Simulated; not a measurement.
# F6AuZn, r2SCAN: a self-consistent calculation at fixed positions

Program: an electronic-structure code (development build), plane waves with its own PAW datasets. The cell is a known structure type with other elements put in, at an estimated volume, with no exact symmetry. It was generated, and needn't be a real material.

## Input

Lengths are in Å, energies in eV and positions fractional. Keys for the starting density, mixing and convergence are left out.

```yaml
crystal:
  lattice:
    - [2.38962665, 4.32782017, 0.01113565]
    - [-2.35312332, 4.30674532, 0.04823474]
    - [-0.04636842, -2.84658858, 4.43741314]
  atoms:
    - { symbol: F, position: [0.276891, 0.587062, 0.757398] }
    - { symbol: F, position: [0.902383, 0.232597, 0.763606] }
    - { symbol: F, position: [0.580869, 0.879585, 0.746626] }
    - { symbol: F, position: [0.723685, 0.435547, 0.252672] }
    - { symbol: F, position: [0.105691, 0.761616, 0.220125] }
    - { symbol: F, position: [0.427445, 0.056775, 0.200413] }
    - { symbol: Au, position: [0.978019, 0.055433, 0.050387] }
    - { symbol: Zn, position: [0.52655, 0.495926, 0.545582] }
kpoints:
  mp_grid: { grid: [5, 5, 4], shift: [0.0, 0.0, 0.0] }
magnetization:
  spin_polarized: false
scf:
  occupations: { method: methfessel_paxton, width: 0.0307 }
  lower_state_search: "off"
hamiltonian:
  pseudopotentials: { kind: paw }
  xc: r2scan
basis:
  ecutwfc: 500
```

## Result

- Free energy: -21339.6026 eV per cell, -2667.4503 eV per atom (its zero depends on the PAW datasets)
- Energy extrapolated to zero smearing: -21339.6028 eV per cell
- Valence electrons: 73
- k-points at the start of the run: 51
- Spin: not polarised

Electrons near each atom are the smooth valence density's integral over a sphere (radii in Å: F 0.96, Au 1.40, Zn 1.40). The spheres may overlap, only waves up to 11 Å⁻¹ are summed, and the values aren't ionic charges.

| Atom | Electrons |
|---|---|
| F 1 | 6.75 |
| F 2 | 6.85 |
| F 3 | 6.76 |
| F 4 | 6.86 |
| F 5 | 6.90 |
| F 6 | 6.72 |
| Au 7 | 19.07 |
| Zn 8 | 12.58 |

Long-wave Fourier components of the smooth valence density, as its integral over the cell times exp(-iG·r), in electrons:

| h k l | d, Å | Re | Im |
|---|---|---|---|
| 0 0 1 | 4.457 | 8.18 | -1.24 |
| 1 1 -1 | 4.091 | 3.89 | 0.11 |
| 0 1 0 | 3.979 | 4.07 | -2.05 |
| 1 0 0 | 3.975 | 1.23 | 3.44 |
| 1 1 0 | 3.650 | 25.0 | -6.61 |
| 1 0 -1 | 3.550 | 20.9 | 5.04 |
| 0 1 -1 | 3.489 | 22.7 | 2.79 |
| 0 1 1 | 2.627 | 16.9 | -8.58 |
| 1 1 -2 | 2.625 | 11.3 | 6.98 |
| 1 0 1 | 2.600 | 16.0 | -6.47 |
| 2 1 -1 | 2.470 | 6.69 | 2.51 |
| 1 2 -1 | 2.451 | -2.17 | -1.59 |
| 1 -1 0 | 2.371 | 2.96 | 3.92 |
| 1 1 1 | 2.288 | 0.63 | -0.49 |

This state isn't known to be the ground state.
